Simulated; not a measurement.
# Li2SnZn, PBE: a self-consistent calculation at fixed positions

Program: an electronic-structure code (development build), plane waves with its own PAW datasets. The cell is strained, with displaced atoms. It was generated, and needn't be a real material.

## Input

Lengths are in Å, energies in eV and positions fractional. Keys for the starting density, mixing and convergence are left out.

```yaml
crystal:
  lattice:
    - [0.065652, 3.407116, 3.408728]
    - [3.456239, 0.064717, 3.409662]
    - [3.440358, 3.39217, 0.080598]
  atoms:
    - { symbol: Li, position: [0.290207, 0.231861, 0.25095] }
    - { symbol: Li, position: [0.759427, 0.756464, 0.734911] }
    - { symbol: Sn, position: [0.99113, 0.969955, 0.05941] }
    - { symbol: Zn, position: [0.498766, 0.465592, 0.572567] }
kpoints:
  mp_grid: { grid: [5, 5, 5], shift: [0.5, 0.0, 0.5] }
magnetization:
  spin_polarized: false
scf:
  occupations: { method: fermi_dirac }
  lower_state_search: "off"
hamiltonian:
  pseudopotentials: { kind: paw }
  xc: pbe
basis:
  ecutwfc: 420
```

## Result

- Free energy: -9753.4659 eV per cell, -2438.3665 eV per atom (its zero depends on the PAW datasets)
- Energy extrapolated to zero smearing: -9753.4470 eV per cell
- Valence electrons: 32
- k-points at the start of the run: 63
- Spin: not polarised

Electrons near each atom are the smooth valence density's integral over a sphere (radii in Å: Li 1.40, Sn 1.40, Zn 1.40). The spheres may overlap, only waves up to 11 Å⁻¹ are summed, and the values aren't ionic charges.

| Atom | Electrons |
|---|---|
| Li 1 | 2.71 |
| Li 2 | 2.69 |
| Sn 3 | 12.19 |
| Zn 4 | 10.99 |

Long-wave Fourier components of the smooth valence density, as its integral over the cell times exp(-iG·r), in electrons:

| h k l | d, Å | Re | Im |
|---|---|---|---|
| 1 1 1 | 3.988 | 0.90 | 0.90 |
| 0 1 0 | 3.888 | 0.73 | -0.18 |
| 1 0 0 | 3.887 | -0.09 | 0.54 |
| 0 0 1 | 3.863 | 0.41 | 0.59 |
| 0 1 1 | 3.414 | 13.7 | -4.14 |
| 1 1 0 | 3.368 | 13.5 | 4.65 |
| 1 0 1 | 3.366 | 12.7 | -6.25 |
| 1 2 1 | 2.427 | 17.2 | 0.15 |
| 1 1 2 | 2.414 | 14.6 | -7.90 |
| 2 1 1 | 2.409 | 16.8 | -2.84 |
| 1 -1 0 | 2.380 | 16.6 | -2.96 |
| 1 0 -1 | 2.370 | 15.4 | 5.26 |
| 0 1 -1 | 2.353 | 14.2 | 7.84 |
| 1 2 2 | 2.080 | -0.78 | 1.29 |

This state isn't known to be the ground state.
